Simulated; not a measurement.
# Ru4Nd2, PBE: a self-consistent calculation at fixed positions

Program: an electronic-structure code (development build), plane waves with its own PAW datasets. The cell is a known structure type with other elements put in, then strained and with its atoms displaced. It was generated, and needn't be a real material.

## Input

Lengths are in Å, energies in eV and positions fractional. Keys for the starting density, mixing and convergence are left out.

```yaml
crystal:
  lattice:
    - [0.000581, 3.857084, 3.855491]
    - [3.887726, -0.009218, 3.86529]
    - [3.886274, 3.86543, -0.007765]
  atoms:
    - { symbol: Ru, position: [0.599542, 0.617983, 0.65688] }
    - { symbol: Ru, position: [0.122358, 0.571845, 0.667472] }
    - { symbol: Ru, position: [0.582774, 0.611166, 0.1397] }
    - { symbol: Ru, position: [0.645712, 0.115198, 0.611842] }
    - { symbol: Nd, position: [0.006769, 0.971092, 0.987721] }
    - { symbol: Nd, position: [0.2702, 0.241731, 0.207085] }
kpoints:
  mp_grid: { grid: [4, 4, 4], shift: [0.0, 0.5, 0.5] }
magnetization:
  spin_polarized: false
scf:
  occupations: { method: fermi_dirac }
  lower_state_search: "off"
hamiltonian:
  pseudopotentials: { kind: paw }
  xc: pbe
basis:
  ecutwfc: 420
```

## Result

- Free energy: -38174.8090 eV per cell, -6362.4682 eV per atom (its zero depends on the PAW datasets)
- Energy extrapolated to zero smearing: -38174.3041 eV per cell
- Valence electrons: 92
- k-points at the start of the run: 32
- Spin: not polarised

Electrons near each atom are the smooth valence density's integral over a sphere (radii in Å: Ru 1.40, Nd 1.40). The spheres may overlap, only waves up to 11 Å⁻¹ are summed, and the values aren't ionic charges.

| Atom | Electrons |
|---|---|
| Ru 1 | 15.13 |
| Ru 2 | 15.11 |
| Ru 3 | 15.12 |
| Ru 4 | 15.08 |
| Nd 5 | 11.64 |
| Nd 6 | 11.66 |

Long-wave Fourier components of the smooth valence density, as its integral over the cell times exp(-iG·r), in electrons:

| h k l | d, Å | Re | Im |
|---|---|---|---|
| 0 1 0 | 4.479 | -10.9 | 5.90 |
| 0 0 1 | 4.477 | -2.59 | 11.4 |
| 1 1 1 | 4.465 | -6.85 | -9.13 |
| 1 0 0 | 4.464 | -11.4 | 4.90 |
| 0 1 1 | 3.887 | -2.52 | -0.47 |
| 1 0 1 | 3.866 | -0.06 | -1.46 |
| 1 1 0 | 3.864 | 3.14 | 2.07 |
| 1 -1 0 | 2.741 | 11.5 | 4.74 |
| 1 2 1 | 2.741 | 9.52 | 9.12 |
| 1 1 2 | 2.741 | 10.6 | 3.76 |
| 1 0 -1 | 2.740 | 11.0 | -7.26 |
| 0 1 -1 | 2.739 | 9.53 | 5.07 |
| 2 1 1 | 2.727 | 10.1 | 2.44 |
| 0 2 1 | 2.343 | 10.2 | 17.9 |

This state isn't known to be the ground state.
